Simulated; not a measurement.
# I2Li2O4H8, PBE: a self-consistent calculation at fixed positions

Program: an electronic-structure code (development build), plane waves with its own PAW datasets. The cell is disordered. It was generated, and needn't be a real material.

## Input

Lengths are in Å, energies in eV and positions fractional. Keys for the starting density, mixing and convergence are left out.

```yaml
crystal:
  lattice:
    - [5.84561, -0.573529, 0.431741]
    - [-0.144822, 7.794039, -0.678587]
    - [-0.561311, 0.169866, 4.912347]
  atoms:
    - { symbol: I, position: [0.163581, 0.699609, 0.683015] }
    - { symbol: I, position: [0.726319, 0.403103, 0.866274] }
    - { symbol: Li, position: [0.678824, 0.820081, 0.994859] }
    - { symbol: Li, position: [0.240511, 0.410056, 0.184691] }
    - { symbol: O, position: [0.128738, 0.873025, 0.194626] }
    - { symbol: O, position: [0.603478, 0.135289, 0.220848] }
    - { symbol: O, position: [0.965034, 0.20495, 0.505061] }
    - { symbol: O, position: [0.368515, 0.042967, 0.849986] }
    - { symbol: H, position: [0.840525, 0.097954, 0.826091] }
    - { symbol: H, position: [0.88806, 0.958742, 0.407417] }
    - { symbol: H, position: [0.372261, 0.961785, 0.467624] }
    - { symbol: H, position: [0.226894, 0.113947, 0.343445] }
    - { symbol: H, position: [0.92521, 0.633141, 0.230466] }
    - { symbol: H, position: [0.853257, 0.41617, 0.377108] }
    - { symbol: H, position: [0.445958, 0.220375, 0.530632] }
    - { symbol: H, position: [0.018647, 0.089969, 0.098486] }
kpoints:
  mp_grid: { grid: [3, 3, 4], shift: [0.0, 0.5, 0.0] }
magnetization:
  spin_polarized: false
scf:
  occupations: { method: fermi_dirac }
  lower_state_search: "off"
hamiltonian:
  pseudopotentials: { kind: paw }
  xc: pbe
basis:
  ecutwfc: 420
```

## Result

- Free energy: -17807.0981 eV per cell, -1112.9436 eV per atom (its zero depends on the PAW datasets)
- Energy extrapolated to zero smearing: -17806.9689 eV per cell
- Valence electrons: 72
- k-points at the start of the run: 19
- Spin: not polarised

Electrons near each atom are the smooth valence density's integral over a sphere (radii in Å: I 1.40, Li 1.40, O 0.95, H 0.66). The spheres may overlap, only waves up to 11 Å⁻¹ are summed, and the values aren't ionic charges.

| Atom | Electrons |
|---|---|
| I 1 | 14.92 |
| I 2 | 14.91 |
| Li 3 | 2.22 |
| Li 4 | 2.21 |
| O 5 | 5.26 |
| O 6 | 5.20 |
| O 7 | 5.24 |
| O 8 | 5.21 |
| H 9 | 0.44 |
| H 10 | 0.38 |
| H 11 | 0.38 |
| H 12 | 0.40 |
| H 13 | 0.45 |
| H 14 | 0.42 |
| H 15 | 0.41 |
| H 16 | 0.41 |

Long-wave Fourier components of the smooth valence density, as its integral over the cell times exp(-iG·r), in electrons:

| h k l | d, Å | Re | Im |
|---|---|---|---|
| 0 1 0 | 7.755 | -0.79 | -2.37 |
| 1 0 0 | 5.838 | 7.60 | -1.36 |
| 1 -1 0 | 4.970 | -24.1 | -18.9 |
| 0 0 1 | 4.935 | 5.23 | 12.8 |
| 1 1 0 | 4.409 | 16.8 | -0.76 |
| 0 1 -1 | 4.272 | 3.21 | 9.09 |
| 0 1 1 | 4.062 | -7.46 | -15.1 |
| 0 2 0 | 3.877 | -5.13 | 0.47 |
| 1 0 -1 | 3.865 | -11.0 | 9.02 |
| 1 0 1 | 3.680 | -8.58 | 10.4 |
| 1 -1 -1 | 3.514 | -6.98 | 0.72 |
| 1 -1 1 | 3.490 | 8.61 | -22.9 |
| 1 -2 0 | 3.432 | 1.11 | 6.43 |
| 1 1 -1 | 3.407 | -7.53 | -11.6 |

This state isn't known to be the ground state.
